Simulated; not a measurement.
# Ba4NSb2, HSE06: a self-consistent calculation at fixed positions

Program: an electronic-structure code (development build), plane waves with its own PAW datasets. The cell is a known structure type with other elements put in, at an estimated volume. It was generated, and needn't be a real material.

## Input

Lengths are in Å, energies in eV and positions fractional. Keys for the starting density, mixing and convergence are left out.

```yaml
crystal:
  lattice:
    - [0.0, 5.153125, 0.0]
    - [5.153125, 0.0, 0.0]
    - [2.576562, 2.576562, -9.038113]
  atoms:
    - { symbol: Ba, position: [0.32751, 0.32751, 0.34498] }
    - { symbol: Ba, position: [0.67249, 0.67249, 0.65502] }
    - { symbol: "N", position: [0.5, 0.5, 0.0] }
    - { symbol: Sb, position: [0.1368, 0.1368, 0.7264] }
    - { symbol: Sb, position: [0.8632, 0.8632, 0.2736] }
    - { symbol: Ba, position: [0.5, 0.0, 0.0] }
    - { symbol: Ba, position: [0.0, 0.5, 0.0] }
kpoints:
  mp_grid: { grid: [2, 2, 1], shift: [0, 0, 0] }
magnetization:
  spin_polarized: false
scf:
  occupations: { method: gaussian, width: 0.1184 }
hamiltonian:
  pseudopotentials: { kind: paw }
  xc: hse06
basis:
  ecutwfc: 420
```

## Result

The hybrid ran on the mesh above. Its free energy and density were then corrected to a 4×4×2 mesh, by adding the change that a PBE run showed between the two meshes.

- Free energy: -37184.9201 eV per cell, -5312.1314 eV per atom (its zero depends on the PAW datasets)
- Valence electrons: 75
- k-points at the start of the run: 3
- Spin: not polarised

Electrons near each atom are the smooth valence density's integral over a sphere (radii in Å: Ba 1.40, N 1.02, Sb 1.40). The spheres may overlap, only waves up to 11 Å⁻¹ are summed, and the values aren't ionic charges.

| Atom | Electrons |
|---|---|
| Ba 1 | 7.33 |
| Ba 2 | 7.33 |
| N 3 | 4.66 |
| Sb 4 | 13.19 |
| Sb 5 | 13.19 |
| Ba 6 | 7.46 |
| Ba 7 | 7.46 |

Long-wave Fourier components of the smooth valence density, as its integral over the cell times exp(-iG·r), in electrons:

| h k l | d, Å | Re | Im |
|---|---|---|---|
| 0 0 1 | 9.038 | 8.40 | 0.00 |
| 0 1 1 | 4.956 | 5.48 | 0.00 |
| 1 0 1 | 4.956 | 5.48 | 0.00 |
| 0 1 0 | 4.956 | 5.48 | 0.00 |
| 1 0 0 | 4.956 | 5.48 | 0.00 |
| 0 0 2 | 4.519 | -10.5 | 0.00 |
| 0 1 2 | 3.916 | -12.6 | 0.00 |
| 1 0 2 | 3.916 | -12.6 | 0.00 |
| 0 1 -1 | 3.916 | -12.6 | 0.00 |
| 1 0 -1 | 3.916 | -12.6 | 0.00 |
| 1 1 1 | 3.644 | 24.8 | 0.00 |
| 1 -1 0 | 3.644 | 24.8 | 0.00 |
| 1 -1 1 | 3.380 | -12.1 | 0.00 |
| 1 -1 -1 | 3.380 | -12.1 | 0.00 |

This state isn't known to be the ground state.
